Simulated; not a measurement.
# Co2Pt3Cr2, r2SCAN: a self-consistent calculation at fixed positions

Program: an electronic-structure code (development build), plane waves with its own PAW datasets. The cell is a crystal's, with a point defect. It was generated, and needn't be a real material.

## Input

Lengths are in Å, energies in eV and positions fractional. Keys for the starting density, mixing and convergence are left out.

```yaml
crystal:
  lattice:
    - [3.846344, -3.1e-05, -0.000664]
    - [-0.000683, 3.845027, 3.774256]
    - [-0.00062, -3.842772, 3.771958]
  atoms:
    - { symbol: Co, position: [0.450382, 0.714338, 0.177955] }
    - { symbol: Co, position: [0.516524, 0.246046, 0.769187] }
    - { symbol: Pt, position: [0.013291, 0.479697, 0.964085] }
    - { symbol: Pt, position: [0.935676, 0.044505, 0.489583] }
    - { symbol: Pt, position: [0.417098, 0.700073, 0.74519] }
    - { symbol: Cr, position: [0.018584, 0.081894, 0.99719] }
    - { symbol: Cr, position: [0.053422, 0.49904, 0.533803] }
kpoints:
  mp_grid: { grid: [5, 4, 4], shift: [0.0, 0.0, 0.5] }
magnetization:
  spin_polarized: false
scf:
  occupations: { method: fermi_dirac }
  lower_state_search: "off"
hamiltonian:
  pseudopotentials: { kind: paw }
  xc: r2scan
basis:
  ecutwfc: 500
```

## Result

- Free energy: -54630.8727 eV per cell, -7804.4104 eV per atom (its zero depends on the PAW datasets)
- Energy extrapolated to zero smearing: -54630.6856 eV per cell
- Valence electrons: 116
- k-points at the start of the run: 40
- Spin: not polarised

Electrons near each atom are the smooth valence density's integral over a sphere (radii in Å: Co 1.39, Pt 1.40, Cr 1.40). The spheres may overlap, only waves up to 11 Å⁻¹ are summed, and the values aren't ionic charges.

| Atom | Electrons |
|---|---|
| Co 1 | 16.65 |
| Co 2 | 17.00 |
| Pt 3 | 17.70 |
| Pt 4 | 16.94 |
| Pt 5 | 17.59 |
| Cr 6 | 13.63 |
| Cr 7 | 14.04 |

Long-wave Fourier components of the smooth valence density, as its integral over the cell times exp(-iG·r), in electrons:

| h k l | d, Å | Re | Im |
|---|---|---|---|
| 0 1 0 | 5.387 | -9.68 | 1.80 |
| 0 0 1 | 5.384 | 7.93 | 21.7 |
| 1 0 0 | 3.846 | 7.18 | -10.1 |
| 0 1 -1 | 3.844 | -20.6 | 7.41 |
| 0 1 1 | 3.773 | 7.51 | -5.97 |
| 1 -1 0 | 3.131 | -7.64 | 27.5 |
| 1 0 -1 | 3.130 | -7.31 | 2.67 |
| 1 1 0 | 3.130 | 14.6 | -7.37 |
| 1 0 1 | 3.129 | -3.48 | -12.2 |
| 1 -1 1 | 2.719 | 10.5 | -7.00 |
| 1 1 -1 | 2.719 | 13.1 | -10.7 |
| 1 -1 -1 | 2.694 | -13.5 | 6.66 |
| 0 2 0 | 2.693 | 0.22 | -21.5 |
| 1 1 1 | 2.693 | -16.2 | -14.1 |

This state isn't known to be the ground state.
